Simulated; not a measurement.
# Ge8Ca4Be8, r2SCAN: a self-consistent calculation at fixed positions

Program: an electronic-structure code (development build), plane waves with its own PAW datasets. The cell is strained, with displaced atoms. It was generated, and needn't be a real material.

## Input

Lengths are in Å, energies in eV and positions fractional. Keys for the starting density, mixing and convergence are left out.

```yaml
crystal:
  lattice:
    - [8.127582, -0.031954, -0.045057]
    - [-0.015977, 4.060911, -2.2e-05]
    - [-0.055593, -5.5e-05, 10.068523]
  atoms:
    - { symbol: Ge, position: [0.122491, 0.250071, 0.360405] }
    - { symbol: Ge, position: [0.629746, 0.260274, 0.36818] }
    - { symbol: Ge, position: [0.387393, 0.737795, 0.640845] }
    - { symbol: Ge, position: [0.865096, 0.763341, 0.633995] }
    - { symbol: Ca, position: [0.110251, 0.251145, 0.763167] }
    - { symbol: Ca, position: [0.627495, 0.230462, 0.744343] }
    - { symbol: Ca, position: [0.379347, 0.74949, 0.257161] }
    - { symbol: Ca, position: [0.885466, 0.745391, 0.24718] }
    - { symbol: Be, position: [0.114583, 0.249121, 0.113967] }
    - { symbol: Be, position: [0.622718, 0.256045, 0.084522] }
    - { symbol: Be, position: [0.373779, 0.752104, 0.892403] }
    - { symbol: Be, position: [0.871707, 0.754763, 0.897029] }
    - { symbol: Ge, position: [0.367127, 0.234496, 0.002398] }
    - { symbol: Ge, position: [0.884486, 0.251177, 0.997015] }
    - { symbol: Ge, position: [0.123381, 0.748984, 0.997494] }
    - { symbol: Ge, position: [0.624443, 0.764531, 0.997315] }
    - { symbol: Be, position: [0.394996, 0.253204, 0.500869] }
    - { symbol: Be, position: [0.879202, 0.253222, 0.51104] }
    - { symbol: Be, position: [0.139731, 0.750522, 0.501332] }
    - { symbol: Be, position: [0.607771, 0.725438, 0.505234] }
kpoints:
  mp_grid: { grid: [3, 5, 2], shift: [0.0, 0.0, 0.0] }
magnetization:
  spin_polarized: false
scf:
  occupations: { method: fermi_dirac }
  lower_state_search: "off"
hamiltonian:
  pseudopotentials: { kind: paw }
  xc: r2scan
basis:
  ecutwfc: 500
```

## Result

- Free energy: -42460.6711 eV per cell, -2123.0336 eV per atom (its zero depends on the PAW datasets)
- Energy extrapolated to zero smearing: -42460.6142 eV per cell
- Valence electrons: 168
- k-points at the start of the run: 16
- Spin: not polarised

Electrons near each atom are the smooth valence density's integral over a sphere (radii in Å: Ge 1.40, Ca 1.40, Be 1.31). The spheres may overlap, only waves up to 11 Å⁻¹ are summed, and the values aren't ionic charges.

| Atom | Electrons |
|---|---|
| Ge 1 | 13.06 |
| Ge 2 | 13.09 |
| Ge 3 | 13.12 |
| Ge 4 | 13.10 |
| Ca 5 | 8.45 |
| Ca 6 | 8.49 |
| Ca 7 | 8.46 |
| Ca 8 | 8.46 |
| Be 9 | 2.12 |
| Be 10 | 2.11 |
| Be 11 | 2.07 |
| Be 12 | 2.13 |
| Ge 13 | 13.21 |
| Ge 14 | 13.28 |
| Ge 15 | 13.21 |
| Ge 16 | 13.25 |
| Be 17 | 1.75 |
| Be 18 | 1.76 |
| Be 19 | 1.65 |
| Be 20 | 1.85 |

Long-wave Fourier components of the smooth valence density, as its integral over the cell times exp(-iG·r), in electrons:

| h k l | d, Å | Re | Im |
|---|---|---|---|
| 0 0 1 | 10.068 | 17.3 | 0.98 |
| 1 0 0 | 8.127 | 0.79 | 1.23 |
| 1 0 -1 | 6.358 | 5.15 | -1.33 |
| 1 0 1 | 6.290 | 0.83 | -3.97 |
| 0 0 2 | 5.034 | 16.8 | 1.91 |
| 1 0 -2 | 4.301 | -2.24 | -1.98 |
| 1 0 2 | 4.258 | 1.87 | 2.45 |
| 2 0 0 | 4.064 | 3.41 | -0.27 |
| 0 1 0 | 4.061 | 1.71 | -0.02 |
| 2 0 -1 | 3.783 | 9.17 | -0.57 |
| 0 1 -1 | 3.766 | 11.7 | -1.89 |
| 0 1 1 | 3.766 | -6.83 | 1.27 |
| 2 0 1 | 3.754 | -8.28 | -0.14 |
| 1 -1 0 | 3.644 | 0.31 | 3.69 |

This state isn't known to be the ground state.
